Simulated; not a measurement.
# Pt4Gd2Sn2, r2SCAN: a self-consistent calculation at fixed positions

Program: an electronic-structure code (development build), plane waves with its own PAW datasets. The cell is strained, with displaced atoms. It was generated, and needn't be a real material.

## Input

Lengths are in Å, energies in eV and positions fractional. Keys for the starting density, mixing and convergence are left out.

```yaml
crystal:
  lattice:
    - [2.271382, 3.94951, -0.039696]
    - [-2.281698, 3.955466, 0.07524]
    - [-0.229947, 0.041056, 9.215202]
  atoms:
    - { symbol: Pt, position: [0.331267, 0.334595, 0.578307] }
    - { symbol: Pt, position: [0.65294, 0.660254, 0.08775] }
    - { symbol: Pt, position: [0.31983, 0.313447, 0.927213] }
    - { symbol: Pt, position: [0.684842, 0.655094, 0.413403] }
    - { symbol: Gd, position: [0.33846, 0.327158, 0.256733] }
    - { symbol: Gd, position: [0.663609, 0.679484, 0.75594] }
    - { symbol: Sn, position: [0.98586, 0.014295, 0.001719] }
    - { symbol: Sn, position: [0.012471, 0.002122, 0.494018] }
kpoints:
  mp_grid: { grid: [5, 5, 2], shift: [0.5, 0.5, 0.0] }
magnetization:
  spin_polarized: false
scf:
  occupations: { method: gaussian, width: 0.0596 }
  lower_state_search: standard
hamiltonian:
  pseudopotentials: { kind: paw }
  xc: r2scan
basis:
  ecutwfc: 500
```

## Result

- Free energy: -80908.3368 eV per cell, -10113.5421 eV per atom (its zero depends on the PAW datasets)
- Energy extrapolated to zero smearing: -80908.3282 eV per cell
- Valence electrons: 136
- k-points at the start of the run: 26
- Spin: not polarised

Electrons near each atom are the smooth valence density's integral over a sphere (radii in Å: Pt 1.40, Gd 1.40, Sn 1.40). The spheres may overlap, only waves up to 11 Å⁻¹ are summed, and the values aren't ionic charges.

| Atom | Electrons |
|---|---|
| Pt 1 | 17.08 |
| Pt 2 | 17.08 |
| Pt 3 | 17.11 |
| Pt 4 | 17.10 |
| Gd 5 | 15.89 |
| Gd 6 | 15.83 |
| Sn 7 | 12.43 |
| Sn 8 | 12.41 |

Long-wave Fourier components of the smooth valence density, as the integral over the cell of the density times exp(-iG·r), in electrons:

| h k l | d, Å | Re | Im |
|---|---|---|---|
| 0 0 1 | 9.206 | 0.13 | -2.81 |
| 0 0 2 | 4.603 | 23.8 | 2.11 |
| 1 1 0 | 3.952 | -21.8 | -2.70 |
| 0 1 0 | 3.946 | -18.3 | -2.29 |
| 1 0 0 | 3.939 | -18.8 | -0.36 |
| 0 1 1 | 3.692 | 1.34 | 1.51 |
| 1 0 -1 | 3.673 | -2.35 | -0.04 |
| 1 1 1 | 3.643 | -0.82 | -3.72 |
| 1 1 -1 | 3.620 | 0.23 | -0.25 |
| 1 0 1 | 3.571 | -0.08 | 1.53 |
| 0 1 -1 | 3.566 | 1.83 | -2.56 |
| 0 1 2 | 3.070 | 15.3 | -3.37 |
| 0 0 3 | 3.069 | 1.12 | -1.40 |
| 1 0 -2 | 3.052 | 17.7 | -4.75 |

This state isn't known to be the ground state. Spin polarisation was switched off, and a magnetic state may lie much lower.
